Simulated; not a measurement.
# F6SiBa, PBE: a self-consistent calculation at fixed positions

Program: an electronic-structure code (development build), plane waves with its own PAW datasets. The cell matches entry 1530106 of the Crystallography Open Database, at 1.006 times its volume per atom.

## Input

Lengths are in Å, energies in eV and positions fractional. Keys for the starting density, mixing and convergence are left out.

```yaml
crystal:
  lattice:
    - [3.601497, 2.07933, 2.342882]
    - [-3.601497, 2.07933, 2.342882]
    - [0.0, -4.158649, 2.342882]
  atoms:
    - { symbol: F, position: [0.2515, 0.9227, 0.2515] }
    - { symbol: F, position: [0.2515, 0.2515, 0.9227] }
    - { symbol: F, position: [0.9227, 0.2515, 0.2515] }
    - { symbol: F, position: [0.7485, 0.0773, 0.7485] }
    - { symbol: F, position: [0.0773, 0.7485, 0.7485] }
    - { symbol: F, position: [0.7485, 0.7485, 0.0773] }
    - { symbol: Si, position: [0.0, 0.0, 0.0] }
    - { symbol: Ba, position: [0.5, 0.5, 0.5] }
kpoints:
  mp_grid: { grid: [4, 4, 4], shift: [0.5, 0.5, 0.5] }
magnetization:
  spin_polarized: false
scf:
  occupations: { method: cold, width: 0.1348 }
  lower_state_search: "off"
hamiltonian:
  pseudopotentials: { kind: paw }
  xc: pbe
basis:
  ecutwfc: 420
```

## Result

- Free energy: -11447.0100 eV per cell, -1430.8762 eV per atom (its zero depends on the PAW datasets)
- Energy extrapolated to zero smearing: -11447.0100 eV per cell
- Valence electrons: 56
- k-points at the start of the run: 10
- Spin: not polarised

Electrons near each atom are the smooth valence density's integral over a sphere (radii in Å: F 0.96, Si 1.40, Ba 1.40). The spheres may overlap, only waves up to 11 Å⁻¹ are summed, and the values aren't ionic charges.

| Atom | Electrons |
|---|---|
| F 1 | 6.81 |
| F 2 | 6.81 |
| F 3 | 6.81 |
| F 4 | 6.81 |
| F 5 | 6.81 |
| F 6 | 6.81 |
| Si 7 | 7.99 |
| Ba 8 | 7.30 |

Long-wave Fourier components of the smooth valence density, as its integral over the cell times exp(-iG·r), in electrons:

| h k l | d, Å | Re | Im |
|---|---|---|---|
| 0 0 1 | 4.665 | 7.09 | 0.00 |
| 0 1 0 | 4.665 | 7.09 | 0.00 |
| 1 0 0 | 4.665 | 7.09 | 0.00 |
| 1 0 -1 | 3.602 | 6.46 | 0.00 |
| 1 -1 0 | 3.602 | 6.46 | 0.00 |
| 0 1 -1 | 3.602 | 6.46 | 0.00 |
| 0 1 1 | 3.062 | 3.52 | 0.00 |
| 1 0 1 | 3.062 | 3.52 | 0.00 |
| 1 1 0 | 3.062 | 3.52 | 0.00 |
| 1 1 -1 | 2.851 | 7.09 | 0.00 |
| 1 -1 1 | 2.851 | 7.09 | 0.00 |
| 1 -1 -1 | 2.851 | 7.09 | 0.00 |
| 1 1 1 | 2.343 | -26.6 | 0.00 |
| 0 0 2 | 2.333 | -11.2 | 0.00 |

This state isn't known to be the ground state.
